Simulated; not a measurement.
# Br2Li2O4H8, a composed functional: a self-consistent calculation at fixed positions

Program: an electronic-structure code (development build), plane waves with its own PAW datasets. The cell comes from a database entry, at a slightly scaled volume.

## Input

Lengths are in Å, energies in eV and positions fractional. Keys for the starting density, mixing and convergence are left out.

```yaml
crystal:
  lattice:
    - [5.293266, 0.0, 0.0]
    - [2.642568, 5.816611, 0.0]
    - [0.885527, 2.711829, 5.726507]
  atoms:
    - { symbol: Br, position: [0.25544, 0.12204, 0.23322] }
    - { symbol: Br, position: [0.74456, 0.87796, 0.76678] }
    - { symbol: Li, position: [0.309, 0.378, 0.483] }
    - { symbol: Li, position: [0.691, 0.622, 0.517] }
    - { symbol: O, position: [0.9858, 0.7182, 0.2951] }
    - { symbol: O, position: [0.0142, 0.2818, 0.7049] }
    - { symbol: O, position: [0.6131, 0.4807, 0.2914] }
    - { symbol: O, position: [0.3869, 0.5193, 0.7086] }
    - { symbol: H, position: [0.978946, 0.862133, 0.315071] }
    - { symbol: H, position: [0.021054, 0.137867, 0.684929] }
    - { symbol: H, position: [0.808113, 0.371732, 0.301509] }
    - { symbol: H, position: [0.191887, 0.628268, 0.698491] }
    - { symbol: H, position: [0.58352, 0.622471, 0.138905] }
    - { symbol: H, position: [0.41648, 0.377529, 0.861095] }
    - { symbol: H, position: [0.967163, 0.779301, 0.127484] }
    - { symbol: H, position: [0.032837, 0.220699, 0.872516] }
kpoints:
  mp_grid: { grid: [4, 4, 3], shift: [0.0, 0.5, 0.0] }
magnetization:
  spin_polarized: false
scf:
  occupations: { method: fermi_dirac, width: 0.0597 }
  lower_state_search: "off"
hamiltonian:
  pseudopotentials: { kind: paw }
  xc: { exchange: r2scan, correlation: pbesol }
basis:
  ecutwfc: 500
```

## Result

- Free energy: -8427.3599 eV per cell, -526.7100 eV per atom (its zero depends on the PAW datasets)
- Energy extrapolated to zero smearing: -8427.3599 eV per cell
- Valence electrons: 52
- k-points at the start of the run: 24
- Spin: not polarised

Electrons near each atom are the smooth valence density's integral over a sphere (radii in Å: Br 1.40, Li 1.40, O 0.95, H 0.66). The spheres may overlap, only waves up to 11 Å⁻¹ are summed, and the values aren't ionic charges.

| Atom | Electrons |
|---|---|
| Br 1 | 6.15 |
| Br 2 | 6.15 |
| Li 3 | 3.05 |
| Li 4 | 3.05 |
| O 5 | 6.06 |
| O 6 | 6.06 |
| O 7 | 6.06 |
| O 8 | 6.06 |
| H 9 | 1.05 |
| H 10 | 1.05 |
| H 11 | 1.05 |
| H 12 | 1.05 |
| H 13 | 1.04 |
| H 14 | 1.04 |
| H 15 | 1.04 |
| H 16 | 1.04 |

Long-wave Fourier components of the smooth valence density, as its integral over the cell times exp(-iG·r), in electrons:

| h k l | d, Å | Re | Im |
|---|---|---|---|
| 0 0 1 | 5.726 | -8.80 | 0.00 |
| 0 1 0 | 5.257 | -9.84 | 0.00 |
| 0 1 1 | 5.113 | 10.3 | 0.00 |
| 1 0 0 | 4.812 | 2.52 | 0.00 |
| 1 1 0 | 4.564 | -1.25 | 0.00 |
| 1 1 1 | 4.301 | -2.88 | 0.00 |
| 1 0 -1 | 3.788 | -0.38 | 0.00 |
| 1 0 1 | 3.588 | 1.06 | 0.00 |
| 0 1 -1 | 3.243 | 1.57 | 0.00 |
| 0 1 2 | 3.142 | -0.52 | 0.00 |
| 1 2 1 | 3.119 | 1.96 | 0.00 |
| 1 1 -1 | 3.117 | -0.04 | 0.00 |
| 1 -1 -1 | 3.031 | 17.6 | 0.00 |
| 1 -1 0 | 3.005 | 13.6 | 0.00 |

This state isn't known to be the ground state.
